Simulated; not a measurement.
# Mg2Pr4Ga4, a composed functional: a self-consistent calculation at fixed positions

Program: an electronic-structure code (development build), plane waves with its own PAW datasets. The cell is a known structure type with other elements put in, then strained and with its atoms displaced. It was generated, and needn't be a real material.

## Input

Lengths are in Å, energies in eV and positions fractional. Keys for the starting density, mixing and convergence are left out.

```yaml
crystal:
  lattice:
    - [7.480401, -0.015757, -0.112443]
    - [-0.015757, 7.345018, -0.08167]
    - [-0.06601, -0.047945, 4.321469]
  atoms:
    - { symbol: Mg, position: [0.005529, 0.000521, 0.013282] }
    - { symbol: Mg, position: [0.502322, 0.497587, 0.992672] }
    - { symbol: Pr, position: [0.176555, 0.686771, 0.478251] }
    - { symbol: Pr, position: [0.322511, 0.177424, 0.502879] }
    - { symbol: Pr, position: [0.81358, 0.315539, 0.507991] }
    - { symbol: Pr, position: [0.676894, 0.824503, 0.503128] }
    - { symbol: Ga, position: [0.377869, 0.883606, 0.005452] }
    - { symbol: Ga, position: [0.106651, 0.382157, 0.998447] }
    - { symbol: Ga, position: [0.623958, 0.116434, 0.995707] }
    - { symbol: Ga, position: [0.880834, 0.621545, 0.006891] }
kpoints:
  mp_grid: { grid: [3, 3, 4], shift: [0.5, 0.0, 0.5] }
magnetization:
  spin_polarized: false
scf:
  occupations: { method: fermi_dirac, width: 0.036 }
  lower_state_search: "off"
hamiltonian:
  pseudopotentials: { kind: paw }
  xc: { exchange: { rpbe: 0.55, rpw86: 0.45 }, correlation: pbesol }
basis:
  ecutwfc: 420
```

## Result

- Free energy: -46997.4642 eV per cell, -4699.7464 eV per atom (its zero depends on the PAW datasets)
- Energy extrapolated to zero smearing: -46997.3163 eV per cell
- Valence electrons: 124
- k-points at the start of the run: 18
- Spin: not polarised

Electrons near each atom are the smooth valence density's integral over a sphere (radii in Å: Mg 1.40, Pr 1.40, Ga 1.40). The spheres may overlap, only waves up to 11 Å⁻¹ are summed, and the values aren't ionic charges.

| Atom | Electrons |
|---|---|
| Mg 1 | 8.93 |
| Mg 2 | 8.91 |
| Pr 3 | 10.43 |
| Pr 4 | 10.44 |
| Pr 5 | 10.44 |
| Pr 6 | 10.45 |
| Ga 7 | 12.25 |
| Ga 8 | 12.21 |
| Ga 9 | 12.25 |
| Ga 10 | 12.23 |

Long-wave Fourier components of the smooth valence density, as its integral over the cell times exp(-iG·r), in electrons:

| h k l | d, Å | Re | Im |
|---|---|---|---|
| 1 0 0 | 7.478 | 0.48 | 0.91 |
| 0 1 0 | 7.344 | 1.50 | 0.04 |
| 1 -1 0 | 5.252 | -15.4 | -1.17 |
| 1 1 0 | 5.227 | -13.2 | -0.57 |
| 0 0 1 | 4.319 | 26.0 | -1.17 |
| 1 0 -1 | 3.790 | 2.63 | 1.95 |
| 0 1 -1 | 3.760 | -2.61 | 0.54 |
| 2 0 0 | 3.739 | 0.79 | -1.17 |
| 1 0 1 | 3.692 | -0.12 | -1.32 |
| 0 1 1 | 3.687 | 1.52 | -0.39 |
| 0 2 0 | 3.672 | 0.52 | 0.40 |
| 1 1 -1 | 3.392 | -1.70 | -0.47 |
| 1 -1 -1 | 3.345 | -0.91 | -0.52 |
| 2 -1 0 | 3.338 | 6.04 | 0.16 |

This state isn't known to be the ground state.
